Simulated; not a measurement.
# IrRbF6, r2SCAN: a self-consistent calculation at fixed positions

Program: an electronic-structure code (development build), plane waves with its own PAW datasets. The cell is a crystal's, with a point defect. It was generated, and needn't be a real material.

## Input

Lengths are in Å, energies in eV and positions fractional. Keys for the starting density, mixing and convergence are left out.

```yaml
crystal:
  lattice:
    - [2.831898, 5.144275, -0.046215]
    - [-2.910115, 5.189434, -0.065143]
    - [0.015194, -0.051611, 4.773002]
  atoms:
    - { symbol: Ir, position: [0.008463, 0.993197, 0.468722] }
    - { symbol: Rb, position: [0.672976, 0.684427, 0.198034] }
    - { symbol: F, position: [0.138084, 0.164768, 0.233803] }
    - { symbol: F, position: [0.697526, 0.11101, 0.22271] }
    - { symbol: F, position: [0.144005, 0.703738, 0.316259] }
    - { symbol: F, position: [0.302463, 0.856132, 0.714468] }
    - { symbol: F, position: [0.822236, 0.832263, 0.706766] }
    - { symbol: F, position: [0.834572, 0.303264, 0.678323] }
kpoints:
  mp_grid: { grid: [4, 4, 4], shift: [0.5, 0.5, 0.5] }
magnetization:
  spin_polarized: false
scf:
  occupations: { method: fermi_dirac }
  lower_state_search: "off"
hamiltonian:
  pseudopotentials: { kind: paw }
  xc: r2scan
basis:
  ecutwfc: 500
```

## Result

- Free energy: -20082.3110 eV per cell, -2510.2889 eV per atom (its zero depends on the PAW datasets)
- Energy extrapolated to zero smearing: -20082.1712 eV per cell
- Valence electrons: 68
- k-points at the start of the run: 32
- Spin: not polarised

Electrons near each atom are the smooth valence density's integral over a sphere (radii in Å: Ir 1.40, Rb 1.40, F 0.96). The spheres may overlap, only waves up to 11 Å⁻¹ are summed, and the values aren't ionic charges.

| Atom | Electrons |
|---|---|
| Ir 1 | 17.41 |
| Rb 2 | 7.47 |
| F 3 | 6.70 |
| F 4 | 6.71 |
| F 5 | 6.99 |
| F 6 | 6.74 |
| F 7 | 6.65 |
| F 8 | 6.75 |

Long-wave Fourier components of the smooth valence density, as the integral over the cell of the density times exp(-iG·r), in electrons:

| h k l | d, Å | Re | Im |
|---|---|---|---|
| 1 1 0 | 5.165 | 17.2 | -5.07 |
| 0 1 0 | 5.051 | 22.3 | 7.54 |
| 1 0 0 | 4.986 | 20.3 | 6.52 |
| 0 0 1 | 4.772 | -17.5 | -8.73 |
| 1 1 -1 | 3.543 | -18.9 | -1.85 |
| 0 1 -1 | 3.497 | -6.58 | -0.87 |
| 1 1 1 | 3.468 | -9.60 | -0.07 |
| 1 0 -1 | 3.456 | -10.9 | 3.70 |
| 0 1 1 | 3.442 | -13.9 | -3.94 |
| 1 0 1 | 3.439 | -17.5 | 0.11 |
| 1 2 0 | 2.973 | 2.81 | -0.42 |
| 2 1 0 | 2.933 | 2.97 | -4.03 |
| 1 -1 0 | 2.871 | 3.98 | 0.69 |
| 2 2 0 | 2.583 | -6.43 | 0.04 |

This state isn't known to be the ground state.
